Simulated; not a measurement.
# Si4S8, r2SCAN: a self-consistent calculation at fixed positions

Program: an electronic-structure code (development build), plane waves with its own PAW datasets. The cell is a known structure type with other elements put in, then strained and with its atoms displaced. It was generated, and needn't be a real material.

## Input

Lengths are in Å, energies in eV and positions fractional. Keys for the starting density, mixing and convergence are left out.

```yaml
crystal:
  lattice:
    - [8.327858, 0.005882, -0.001976]
    - [0.004069, 5.766966, -0.002567]
    - [-0.001039, -0.001951, 4.386823]
  atoms:
    - { symbol: Si, position: [0.608102, 0.671842, 0.255224] }
    - { symbol: Si, position: [0.385605, 0.318205, 0.777015] }
    - { symbol: Si, position: [0.110997, 0.791271, 0.740241] }
    - { symbol: Si, position: [0.876474, 0.212044, 0.273899] }
    - { symbol: S, position: [0.217348, 0.037198, 0.269423] }
    - { symbol: S, position: [0.777572, 0.927486, 0.785787] }
    - { symbol: S, position: [0.715431, 0.44401, 0.750611] }
    - { symbol: S, position: [0.267221, 0.576172, 0.241076] }
    - { symbol: S, position: [0.577664, 0.170622, 0.258041] }
    - { symbol: S, position: [0.433633, 0.836793, 0.72847] }
    - { symbol: S, position: [0.071703, 0.341134, 0.728947] }
    - { symbol: S, position: [0.930103, 0.661248, 0.245803] }
kpoints:
  mp_grid: { grid: [2, 3, 4], shift: [0.0, 0.0, 0.0] }
magnetization:
  spin_polarized: false
scf:
  occupations: { method: fermi_dirac, width: 0.0175 }
  lower_state_search: "off"
hamiltonian:
  pseudopotentials: { kind: paw }
  xc: r2scan
basis:
  ecutwfc: 500
```

## Result

- Free energy: -9793.2798 eV per cell, -816.1066 eV per atom (its zero depends on the PAW datasets)
- Energy extrapolated to zero smearing: -9793.2743 eV per cell
- Valence electrons: 64
- k-points at the start of the run: 14
- Spin: not polarised

Electrons near each atom are the smooth valence density's integral over a sphere (radii in Å: Si 1.40, S 1.32). The spheres may overlap, only waves up to 11 Å⁻¹ are summed, and the values aren't ionic charges.

| Atom | Electrons |
|---|---|
| Si 1 | 2.76 |
| Si 2 | 2.72 |
| Si 3 | 2.80 |
| Si 4 | 2.80 |
| S 5 | 5.06 |
| S 6 | 5.05 |
| S 7 | 5.12 |
| S 8 | 5.11 |
| S 9 | 5.14 |
| S 10 | 5.10 |
| S 11 | 5.14 |
| S 12 | 5.14 |

Long-wave Fourier components of the smooth valence density, as its integral over the cell times exp(-iG·r), in electrons:

| h k l | d, Å | Re | Im |
|---|---|---|---|
| 1 0 0 | 8.328 | 0.17 | 0.32 |
| 0 1 0 | 5.767 | -1.18 | 1.38 |
| 1 1 0 | 4.744 | -1.77 | -0.02 |
| 1 -1 0 | 4.738 | -3.86 | -0.71 |
| 0 0 1 | 4.387 | -0.66 | -0.11 |
| 2 0 0 | 4.164 | -3.72 | -1.39 |
| 1 0 -1 | 3.882 | 3.29 | 1.54 |
| 1 0 1 | 3.881 | -3.56 | 0.58 |
| 0 1 -1 | 3.493 | -0.26 | 0.80 |
| 0 1 1 | 3.490 | -0.06 | 0.29 |
| 2 1 0 | 3.378 | -5.42 | -0.01 |
| 2 -1 0 | 3.374 | 4.71 | 0.90 |
| 1 1 -1 | 3.223 | -4.61 | 3.05 |
| 1 -1 1 | 3.220 | -4.46 | 1.44 |

This state isn't known to be the ground state.
